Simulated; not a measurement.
# TbAgCs2F6, r2SCAN: a self-consistent calculation at fixed positions

Program: an electronic-structure code (development build), plane waves with its own PAW datasets. The cell is a known structure type with other elements put in, at an estimated volume. It was generated, and needn't be a real material.

## Input

Lengths are in Å, energies in eV and positions fractional. Keys for the starting density, mixing and convergence are left out.

```yaml
crystal:
  lattice:
    - [0.0, 4.61735225, 4.61735225]
    - [4.61735225, 0.0, 4.61735225]
    - [4.61735225, 4.61735225, 0.0]
  atoms:
    - { symbol: Tb, position: [0.0, 0.0, 0.0], spin: 6.0 }
    - { symbol: Ag, position: [0.5, 0.5, 0.5] }
    - { symbol: Cs, position: [0.25, 0.25, 0.25] }
    - { symbol: Cs, position: [0.75, 0.75, 0.75] }
    - { symbol: F, position: [0.752309102, 0.247690898, 0.247690898] }
    - { symbol: F, position: [0.247690898, 0.752309102, 0.752309102] }
    - { symbol: F, position: [0.247690898, 0.752309102, 0.247690898] }
    - { symbol: F, position: [0.752309102, 0.247690898, 0.752309102] }
    - { symbol: F, position: [0.247690898, 0.247690898, 0.752309102] }
    - { symbol: F, position: [0.752309102, 0.752309102, 0.247690898] }
kpoints:
  mp_grid: { grid: [4, 4, 4], shift: [0.0, 0.0, 0.0] }
magnetization:
  spin_polarized: true
scf:
  occupations: { method: fermi_dirac, width: 0.0897 }
hamiltonian:
  pseudopotentials: { kind: paw }
  xc: r2scan
basis:
  ecutwfc: 500
```

## Result

- Free energy: -33805.2806 eV per cell, -3380.5281 eV per atom (its zero depends on the PAW datasets)
- Energy extrapolated to zero smearing: -33805.2803 eV per cell
- Valence electrons: 98
- k-points at the start of the run: 8
- Spin: collinear
- Total spin moment of the cell: about 6.0 μB

Electrons near each atom are the smooth valence density's integral over a sphere (radii in Å: Tb 1.40, Ag 1.40, Cs 1.40, F 0.96). The spheres may overlap, only waves up to 11 Å⁻¹ are summed, and the values aren't ionic charges. The spin moments are the program's own, from other spheres that don't overlap.

| Atom | Electrons | Spin moment, μB |
|---|---|---|
| Tb 1 | 16.65 | 5.88 |
| Ag 2 | 17.93 | 0.01 |
| Cs 3 | 6.68 | 0.00 |
| Cs 4 | 6.68 | 0.00 |
| F 5 | 6.72 | 0.00 |
| F 6 | 6.72 | 0.00 |
| F 7 | 6.72 | 0.00 |
| F 8 | 6.72 | 0.00 |
| F 9 | 6.72 | 0.00 |
| F 10 | 6.72 | 0.00 |

Long-wave Fourier components of the smooth valence density, as its integral over the cell times exp(-iG·r), in electrons:

| h k l | d, Å | Re | Im |
|---|---|---|---|
| 0 0 1 | 5.332 | -0.45 | 0.00 |
| 0 1 0 | 5.332 | -0.45 | 0.00 |
| 1 0 0 | 5.332 | -0.45 | 0.00 |
| 1 1 1 | 5.332 | -0.45 | 0.00 |
| 0 1 1 | 4.617 | 32.5 | 0.00 |
| 1 0 1 | 4.617 | 32.5 | 0.00 |
| 1 1 0 | 4.617 | 32.5 | 0.00 |
| 1 1 2 | 3.265 | 21.1 | 0.00 |
| 1 2 1 | 3.265 | 21.1 | 0.00 |
| 1 -1 0 | 3.265 | 21.1 | 0.00 |
| 2 1 1 | 3.265 | 21.1 | 0.00 |
| 0 1 -1 | 3.265 | 21.1 | 0.00 |
| 1 0 -1 | 3.265 | 21.1 | 0.00 |
| 0 1 2 | 2.784 | -1.34 | 0.00 |

This state isn't known to be the ground state. An open f shell has many self-consistent states, and a run often ends in a higher one.
